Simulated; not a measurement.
# LuCaOs4, r2SCAN with spin-orbit coupling: a self-consistent calculation at fixed positions

Program: an electronic-structure code (development build), plane waves with its own PAW datasets. The cell is a crystal's, with a point defect. It was generated, and needn't be a real material.

## Input

Lengths are in Å, energies in eV and positions fractional. Keys for the starting density, mixing and convergence are left out.

```yaml
crystal:
  lattice:
    - [0.159969, 3.883116, 3.888152]
    - [3.567721, 0.165449, 3.882672]
    - [3.717991, 4.027906, 0.015179]
  atoms:
    - { symbol: Lu, position: [0.009443, 0.98602, 0.014817] }
    - { symbol: Ca, position: [0.233584, 0.262068, 0.273163] }
    - { symbol: Os, position: [0.633116, 0.633585, 0.621549], spin: 2, spin_axis: [0.67827, 0.73481, 0.00277] }
    - { symbol: Os, position: [0.116799, 0.614434, 0.619655], spin: 2, spin_axis: [0.67827, 0.73481, 0.00277] }
    - { symbol: Os, position: [0.585717, 0.635411, 0.126646], spin: 2, spin_axis: [0.67827, 0.73481, 0.00277] }
    - { symbol: Os, position: [0.611708, 0.160629, 0.620148], spin: 2, spin_axis: [0.67827, 0.73481, 0.00277] }
kpoints:
  mp_grid: { grid: [4, 4, 4], shift: [0.5, 0.0, 0.5] }
magnetization:
  noncollinear: true
  spin_orbit: true
scf:
  occupations: { method: fermi_dirac }
hamiltonian:
  pseudopotentials: { kind: paw_fr }
  xc: r2scan
basis:
  ecutwfc: 500
```

## Result

- Free energy: -62032.1214 eV per cell, -10338.6869 eV per atom (its zero depends on the PAW datasets)
- Energy extrapolated to zero smearing: -62032.0338 eV per cell
- Valence electrons: 99
- k-points at the start of the run: 64
- Spin: spinor wavefunctions, with every site's spin moment under 0.01 μB

Electrons near each atom are the smooth valence density's integral over a sphere (radii in Å: Lu 1.40, Ca 1.40, Os 1.40). The spheres may overlap, only waves up to 11 Å⁻¹ are summed, and the values aren't ionic charges.

| Atom | Electrons |
|---|---|
| Lu 1 | 22.98 |
| Ca 2 | 8.74 |
| Os 3 | 15.01 |
| Os 4 | 15.13 |
| Os 5 | 15.00 |
| Os 6 | 15.08 |

Long-wave Fourier components of the smooth valence density, as its integral over the cell times exp(-iG·r), in electrons:

| h k l | d, Å | Re | Im |
|---|---|---|---|
| 1 1 1 | 4.477 | 6.98 | -13.6 |
| 0 0 1 | 4.455 | 1.34 | 7.14 |
| 1 0 0 | 4.221 | 2.50 | 6.24 |
| 0 1 0 | 4.214 | 1.22 | 10.1 |
| 1 1 0 | 3.878 | 13.8 | 0.34 |
| 1 0 1 | 3.862 | 9.80 | -2.96 |
| 0 1 1 | 3.554 | 16.1 | 1.15 |
| 2 1 1 | 2.744 | 20.7 | 0.51 |
| 1 1 2 | 2.731 | 20.7 | -3.83 |
| 0 1 -1 | 2.729 | 21.3 | 5.50 |
| 1 2 1 | 2.623 | 20.8 | 5.60 |
| 1 0 -1 | 2.617 | 20.6 | -0.50 |
| 1 -1 0 | 2.513 | 19.6 | -1.31 |
| 2 1 2 | 2.373 | 25.0 | -14.2 |

This state isn't known to be the ground state.
